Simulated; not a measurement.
# Bi4S7Mn, PBE with spin-orbit coupling: a self-consistent calculation at fixed positions

Program: an electronic-structure code (development build), plane waves with its own PAW datasets. The cell is a crystal's, with a point defect. It was generated, and needn't be a real material.

## Input

Lengths are in Å, energies in eV and positions fractional. Keys for the starting density, mixing and convergence are left out.

```yaml
crystal:
  lattice:
    - [-0.033507, 4.054588, 0.061431]
    - [6.415387, -2.081799, -0.214392]
    - [3.310888, -0.202466, -11.628125]
  atoms:
    - { symbol: Bi, position: [0.127632, 0.236333, 0.074263] }
    - { symbol: Bi, position: [0.88538, 0.759951, 0.931286] }
    - { symbol: S, position: [0.3242, 0.648317, 0.335628] }
    - { symbol: Bi, position: [0.699427, 0.356206, 0.664515] }
    - { symbol: Mn, position: [0.99426, 0.996944, 0.497552] }
    - { symbol: S, position: [0.958198, 0.936655, 0.297519] }
    - { symbol: S, position: [0.039229, 0.057643, 0.700121] }
    - { symbol: S, position: [0.248066, 0.507823, 0.85889] }
    - { symbol: S, position: [0.741878, 0.489794, 0.139411] }
    - { symbol: S, position: [0.360681, 0.708543, 0.545221] }
    - { symbol: S, position: [0.64086, 0.291704, 0.452037] }
    - { symbol: Bi, position: [0.478074, 0.993364, 0.99434] }
kpoints:
  mp_grid: { grid: [5, 3, 2], shift: [0.0, 0.5, 0.5] }
magnetization:
  noncollinear: true
  spin_orbit: true
scf:
  occupations: { method: fermi_dirac, width: 0.0818 }
hamiltonian:
  pseudopotentials: { kind: paw_fr }
  xc: pbe
basis:
  ecutwfc: 420
```

## Result

- Free energy: -59962.2194 eV per cell, -4996.8516 eV per atom (its zero depends on the PAW datasets)
- Energy extrapolated to zero smearing: -59962.0700 eV per cell
- Valence electrons: 117
- k-points at the start of the run: 15
- Spin: spinor wavefunctions, with every site's spin moment under 0.01 μB

Electrons near each atom are the smooth valence density's integral over a sphere (radii in Å: Bi 1.40, S 1.32, Mn 1.40). The spheres may overlap, only waves up to 11 Å⁻¹ are summed, and the values aren't ionic charges.

| Atom | Electrons |
|---|---|
| Bi 1 | 12.86 |
| Bi 2 | 12.96 |
| S 3 | 4.82 |
| Bi 4 | 12.67 |
| Mn 5 | 13.95 |
| S 6 | 5.02 |
| S 7 | 5.23 |
| S 8 | 5.20 |
| S 9 | 5.18 |
| S 10 | 5.06 |
| S 11 | 5.06 |
| Bi 12 | 13.13 |

Long-wave Fourier components of the smooth valence density, as its integral over the cell times exp(-iG·r), in electrons:

| h k l | d, Å | Re | Im |
|---|---|---|---|
| 0 0 1 | 11.524 | 8.03 | 7.07 |
| 0 1 1 | 6.224 | 0.76 | -0.55 |
| 0 1 0 | 6.104 | 13.9 | -4.98 |
| 0 0 2 | 5.762 | 31.0 | -5.73 |
| 0 1 2 | 5.010 | -3.41 | 8.58 |
| 0 1 -1 | 4.826 | -1.93 | 6.75 |
| 1 -1 0 | 3.855 | 12.1 | -6.54 |
| 0 0 3 | 3.841 | 10.4 | 0.41 |
| 1 0 0 | 3.838 | 13.7 | 4.67 |
| 0 1 3 | 3.809 | -22.4 | -3.43 |
| 1 -1 -1 | 3.800 | -10.5 | 4.92 |
| 1 0 1 | 3.716 | -11.6 | -6.71 |
| 0 1 -2 | 3.674 | 42.1 | -0.71 |
| 1 0 -1 | 3.571 | 3.00 | -3.62 |

A later search on this cell and these settings reached a state 148 meV per atom lower, so the state above isn't the ground state.
